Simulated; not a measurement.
# Ho2Si2Ti2, r2SCAN: a self-consistent calculation at fixed positions

Program: an electronic-structure code (development build), plane waves with its own PAW datasets. The cell is a known structure type with other elements put in, at an estimated volume. It was generated, and needn't be a real material.

## Input

Lengths are in Å, energies in eV and positions fractional. Keys for the starting density, mixing and convergence are left out.

```yaml
crystal:
  lattice:
    - [3.981282, 0.0, 0.0]
    - [0.0, 3.981282, 0.0]
    - [0.0, 0.0, 7.503684]
  atoms:
    - { symbol: Ho, position: [0.25, 0.25, 0.6553] }
    - { symbol: Ho, position: [0.75, 0.75, 0.3447] }
    - { symbol: Si, position: [0.25, 0.25, 0.2493] }
    - { symbol: Si, position: [0.75, 0.75, 0.7507] }
    - { symbol: Ti, position: [0.75, 0.25, 0.0] }
    - { symbol: Ti, position: [0.25, 0.75, 0.0] }
kpoints:
  mp_grid: { grid: [5, 5, 3], shift: [0.0, 0.0, 0.0] }
magnetization:
  spin_polarized: false
scf:
  occupations: { method: fermi_dirac }
  lower_state_search: standard
hamiltonian:
  pseudopotentials: { kind: paw }
  xc: r2scan
basis:
  ecutwfc: 500
```

## Result

- Free energy: -28946.4231 eV per cell, -4824.4038 eV per atom (its zero depends on the PAW datasets)
- Energy extrapolated to zero smearing: -28946.0014 eV per cell
- Valence electrons: 74
- k-points at the start of the run: 38 (the crystal's symmetry wasn't imposed)
- Spin: not polarised

Electrons near each atom are the smooth valence density's integral over a sphere (radii in Å: Ho 1.40, Si 1.40, Ti 1.40). The spheres may overlap, only waves up to 11 Å⁻¹ are summed, and the values aren't ionic charges.

| Atom | Electrons |
|---|---|
| Ho 1 | 18.97 |
| Ho 2 | 18.97 |
| Si 3 | 3.52 |
| Si 4 | 3.52 |
| Ti 5 | 10.91 |
| Ti 6 | 10.91 |

Long-wave Fourier components of the smooth valence density, as its integral over the cell times exp(-iG·r), in electrons:

| h k l | d, Å | Re | Im |
|---|---|---|---|
| 0 0 1 | 7.504 | 0.38 | 0.00 |
| 0 0 2 | 3.752 | 1.65 | 0.00 |
| 0 1 1 | 3.517 | 21.5 | 0.00 |
| 0 1 -1 | 3.517 | -21.5 | 0.00 |
| 1 0 1 | 3.517 | 21.5 | 0.00 |
| 1 0 -1 | 3.517 | -21.5 | 0.00 |
| 1 1 0 | 2.815 | -14.1 | 0.00 |
| 1 -1 0 | 2.815 | 14.1 | 0.00 |
| 0 1 2 | 2.731 | -23.4 | 0.00 |
| 0 1 -2 | 2.731 | 23.4 | 0.00 |
| 1 0 2 | 2.731 | -23.4 | 0.00 |
| 1 0 -2 | 2.731 | 23.4 | 0.00 |
| 1 1 1 | 2.636 | 26.7 | 0.00 |
| 1 1 -1 | 2.636 | 26.7 | 0.00 |

This state isn't known to be the ground state.
